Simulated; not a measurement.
# Sn2ZnNa6, r2SCAN: a self-consistent calculation at fixed positions

Program: an electronic-structure code (development build), plane waves with its own PAW datasets. The cell is a slab in vacuum. It was generated, and needn't be a real material.

## Input

Lengths are in Å, energies in eV and positions fractional. Keys for the starting density, mixing and convergence are left out.

```yaml
crystal:
  lattice:
    - [9.527915, 0.0, 0.0]
    - [0.42295, -5.741762, 0.0]
    - [0.0, 0.0, 21.14768367]
  atoms:
    - { symbol: Sn, position: [0.766779, 0.973839, 0.55848134] }
    - { symbol: Sn, position: [0.258512, 0.509644, 0.49358651] }
    - { symbol: Zn, position: [0.013627, 0.740775, 0.52403401] }
    - { symbol: Na, position: [0.726337, 0.900647, 0.40193527] }
    - { symbol: Na, position: [0.27323, 0.004226, 0.41641883] }
    - { symbol: Na, position: [0.096934, 0.213185, 0.59806473] }
    - { symbol: Na, position: [0.937717, 0.279997, 0.45915071] }
    - { symbol: Na, position: [0.43114, 0.013065, 0.56795975] }
    - { symbol: Na, position: [0.608469, 0.469872, 0.48743362] }
kpoints:
  mp_grid: { grid: [2, 3, 1], shift: [0.0, 0.0, 0.0] }
magnetization:
  spin_polarized: false
scf:
  occupations: { method: gaussian, width: 0.2906 }
  lower_state_search: "off"
hamiltonian:
  pseudopotentials: { kind: paw }
  xc: r2scan
efield:
  axis: 3
  dipole_correction: true
  amplitude: -0.028
basis:
  ecutwfc: 500
```

## Result

- Free energy: -24333.5053 eV per cell, -2703.7228 eV per atom (its zero depends on the PAW datasets)
- Energy extrapolated to zero smearing: -24333.4447 eV per cell
- Valence electrons: 94
- k-points at the start of the run: 4
- Spin: not polarised

Electrons near each atom are the smooth valence density's integral over a sphere (radii in Å: Sn 1.40, Zn 1.40, Na 1.40). The spheres may overlap, only waves up to 11 Å⁻¹ are summed, and the values aren't ionic charges.

| Atom | Electrons |
|---|---|
| Sn 1 | 12.15 |
| Sn 2 | 12.19 |
| Zn 3 | 11.06 |
| Na 4 | 8.19 |
| Na 5 | 8.17 |
| Na 6 | 8.17 |
| Na 7 | 8.24 |
| Na 8 | 8.16 |
| Na 9 | 8.19 |

Long-wave Fourier components of the smooth valence density, as its integral over the cell times exp(-iG·r), in electrons:

| h k l | d, Å | Re | Im |
|---|---|---|---|
| 0 0 1 | 21.148 | -86.5 | 2.52 |
| 0 0 2 | 10.574 | 66.4 | -4.81 |
| 1 0 0 | 9.502 | 10.1 | -0.83 |
| 1 0 1 | 8.667 | -8.49 | 3.94 |
| 1 0 -1 | 8.667 | -10.4 | -1.86 |
| 1 0 2 | 7.068 | 6.82 | -5.97 |
| 1 0 -2 | 7.068 | 8.32 | 2.85 |
| 0 0 3 | 7.049 | -40.4 | 6.55 |
| 0 1 0 | 5.742 | 13.7 | 0.12 |
| 1 0 3 | 5.661 | -6.28 | 5.95 |
| 1 0 -3 | 5.661 | -4.29 | -1.73 |
| 0 1 1 | 5.541 | -7.01 | 1.52 |
| 0 1 -1 | 5.541 | -12.6 | -2.97 |
| 0 0 4 | 5.287 | 15.9 | -7.41 |

This state isn't known to be the ground state.
